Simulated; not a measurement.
# Sb4Au8, r2SCAN: a self-consistent calculation at fixed positions

Program: an electronic-structure code (development build), plane waves with its own PAW datasets. The cell is a known structure type with other elements put in, at an estimated volume. It was generated, and needn't be a real material.

## Input

Lengths are in Å, energies in eV and positions fractional. Keys for the starting density, mixing and convergence are left out.

```yaml
crystal:
  lattice:
    - [0.0, 5.481337, 0.0]
    - [6.8341, -2.740668, 0.0]
    - [1.534371, 0.0, -5.907458]
  atoms:
    - { symbol: Sb, position: [0.5, 0.5, 0.0] }
    - { symbol: Sb, position: [0.0, 0.5, 0.5] }
    - { symbol: Sb, position: [0.2865, 0.0, 0.75] }
    - { symbol: Sb, position: [0.7135, 0.0, 0.25] }
    - { symbol: Au, position: [0.2424, 0.3816, 0.3251] }
    - { symbol: Au, position: [0.8608, 0.6184, 0.1749] }
    - { symbol: Au, position: [0.7576, 0.6184, 0.6749] }
    - { symbol: Au, position: [0.1392, 0.3816, 0.8251] }
    - { symbol: Au, position: [0.5078, 0.1892, 0.0363] }
    - { symbol: Au, position: [0.3186, 0.8108, 0.4637] }
    - { symbol: Au, position: [0.4922, 0.8108, 0.9637] }
    - { symbol: Au, position: [0.6814, 0.1892, 0.5363] }
kpoints:
  mp_grid: { grid: [4, 3, 3], shift: [0.5, 0.0, 0.0] }
magnetization:
  spin_polarized: false
scf:
  occupations: { method: fermi_dirac }
  lower_state_search: "off"
hamiltonian:
  pseudopotentials: { kind: paw }
  xc: r2scan
basis:
  ecutwfc: 500
```

## Result

- Free energy: -131278.7375 eV per cell, -10939.8948 eV per atom (its zero depends on the PAW datasets)
- Energy extrapolated to zero smearing: -131278.6862 eV per cell
- Valence electrons: 212
- k-points at the start of the run: 18
- Spin: not polarised

Electrons near each atom are the smooth valence density's integral over a sphere (radii in Å: Sb 1.40, Au 1.40). The spheres may overlap, only waves up to 11 Å⁻¹ are summed, and the values aren't ionic charges.

| Atom | Electrons |
|---|---|
| Sb 1 | 15.24 |
| Sb 2 | 15.24 |
| Sb 3 | 13.88 |
| Sb 4 | 13.88 |
| Au 5 | 18.49 |
| Au 6 | 18.49 |
| Au 7 | 18.49 |
| Au 8 | 18.49 |
| Au 9 | 18.57 |
| Au 10 | 18.56 |
| Au 11 | 18.57 |
| Au 12 | 18.56 |

Long-wave Fourier components of the smooth valence density, as its integral over the cell times exp(-iG·r), in electrons:

| h k l | d, Å | Re | Im |
|---|---|---|---|
| 0 1 0 | 6.615 | -24.7 | 0.00 |
| 1 0 0 | 5.064 | -28.5 | 0.00 |
| 1 -1 0 | 5.064 | -28.5 | 0.00 |
| 1 0 1 | 4.042 | -20.5 | 0.00 |
| 1 -1 -1 | 4.042 | 20.5 | 0.00 |
| 1 0 -1 | 3.674 | -37.7 | 0.00 |
| 1 -1 1 | 3.674 | 37.7 | 0.00 |
| 1 1 0 | 3.436 | -39.3 | 0.00 |
| 1 -2 0 | 3.436 | -39.3 | 0.00 |
| 0 2 0 | 3.307 | 6.10 | 0.00 |
| 1 1 1 | 3.261 | 23.4 | 0.00 |
| 1 -2 -1 | 3.261 | -23.4 | 0.00 |
| 0 1 2 | 2.991 | 6.82 | 0.00 |
| 0 0 2 | 2.954 | 14.1 | 0.00 |

This state isn't known to be the ground state.
